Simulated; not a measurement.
# Pr4Pd4Sn4S8Mo4, PBE: a self-consistent calculation at fixed positions

Program: an electronic-structure code (development build), plane waves with its own PAW datasets. The cell is a stack of two films. It was generated, and needn't be a real material.

## Input

Lengths are in Å, energies in eV and positions fractional. Keys for the starting density, mixing and convergence are left out.

```yaml
crystal:
  lattice:
    - [6.844721, -0.015471, 0.052868]
    - [-0.010754, 4.801508, 0.006159]
    - [0.131429, 0.022027, 17.865703]
  atoms:
    - { symbol: Pr, position: [0.436705, 0.061009, 0.145552] }
    - { symbol: Pr, position: [0.919979, 0.572686, 0.366651] }
    - { symbol: Pr, position: [0.931849, 0.068865, 0.189271] }
    - { symbol: Pr, position: [0.42852, 0.595472, 0.422137] }
    - { symbol: Pd, position: [0.62902, 0.072314, 0.320481] }
    - { symbol: Pd, position: [0.733804, 0.544979, 0.108794] }
    - { symbol: Pd, position: [0.139651, 0.095668, 0.024389] }
    - { symbol: Pd, position: [0.241192, 0.587432, 0.256572] }
    - { symbol: Sn, position: [0.749685, 0.07712, 0.026921] }
    - { symbol: Sn, position: [0.635669, 0.616338, 0.250107] }
    - { symbol: Sn, position: [0.254867, 0.073286, 0.336698] }
    - { symbol: Sn, position: [0.131786, 0.589445, 0.10535] }
    - { symbol: S, position: [0.890772, 0.521889, 0.605816] }
    - { symbol: S, position: [0.379507, 0.489629, 0.963335] }
    - { symbol: S, position: [0.566819, 0.020701, 0.700686] }
    - { symbol: S, position: [0.042413, 0.036737, 0.875696] }
    - { symbol: Mo, position: [0.453326, 0.510704, 0.610006] }
    - { symbol: Mo, position: [0.957796, 0.549374, 0.959616] }
    - { symbol: Mo, position: [0.017951, 0.017621, 0.694013] }
    - { symbol: Mo, position: [0.493782, 0.028611, 0.872291] }
    - { symbol: S, position: [0.214347, 0.530312, 0.773728] }
    - { symbol: S, position: [0.723501, 0.495105, 0.812253] }
    - { symbol: S, position: [0.224155, 0.026584, 0.548762] }
    - { symbol: S, position: [0.717632, 0.073975, 0.503101] }
kpoints:
  mp_grid: { grid: [3, 4, 1], shift: [0.0, 0.5, 0.5] }
magnetization:
  spin_polarized: false
scf:
  occupations: { method: gaussian, width: 0.0176 }
  lower_state_search: "off"
hamiltonian:
  pseudopotentials: { kind: paw }
  xc: pbe
basis:
  ecutwfc: 420
```

## Result

- Free energy: -106756.7418 eV per cell, -4448.1976 eV per atom (its zero depends on the PAW datasets)
- Energy extrapolated to zero smearing: -106756.7315 eV per cell
- Valence electrons: 284
- k-points at the start of the run: 6
- Spin: not polarised

Electrons near each atom are the smooth valence density's integral over a sphere (radii in Å: Pr 1.40, Pd 1.40, Sn 1.40, S 1.32, Mo 1.40). The spheres may overlap, only waves up to 11 Å⁻¹ are summed, and the values aren't ionic charges.

| Atom | Electrons |
|---|---|
| Pr 1 | 10.48 |
| Pr 2 | 10.44 |
| Pr 3 | 10.49 |
| Pr 4 | 10.39 |
| Pd 5 | 17.39 |
| Pd 6 | 17.39 |
| Pd 7 | 17.32 |
| Pd 8 | 17.35 |
| Sn 9 | 12.37 |
| Sn 10 | 12.59 |
| Sn 11 | 12.44 |
| Sn 12 | 12.42 |
| S 13 | 4.93 |
| S 14 | 5.04 |
| S 15 | 4.94 |
| S 16 | 5.01 |
| Mo 17 | 11.89 |
| Mo 18 | 12.19 |
| Mo 19 | 11.85 |
| Mo 20 | 11.90 |
| S 21 | 4.90 |
| S 22 | 4.90 |
| S 23 | 4.98 |
| S 24 | 4.95 |

Long-wave Fourier components of the smooth valence density, as its integral over the cell times exp(-iG·r), in electrons:

| h k l | d, Å | Re | Im |
|---|---|---|---|
| 0 0 1 | 17.864 | 35.7 | -58.2 |
| 0 0 2 | 8.932 | -11.8 | -11.1 |
| 1 0 0 | 6.844 | -1.55 | -1.32 |
| 1 0 1 | 6.424 | 29.2 | 13.9 |
| 1 0 -1 | 6.359 | 23.2 | -1.50 |
| 0 0 3 | 5.955 | 38.0 | 3.80 |
| 1 0 2 | 5.473 | 20.2 | -13.3 |
| 1 0 -2 | 5.394 | 9.69 | 17.2 |
| 0 1 0 | 4.801 | 1.52 | -0.31 |
| 0 1 1 | 4.640 | 14.9 | 3.76 |
| 0 1 -1 | 4.634 | -4.87 | -19.1 |
| 1 0 3 | 4.526 | 23.9 | -21.9 |
| 0 0 4 | 4.466 | -12.6 | -23.8 |
| 1 0 -3 | 4.459 | 8.23 | 10.3 |

This state isn't known to be the ground state.
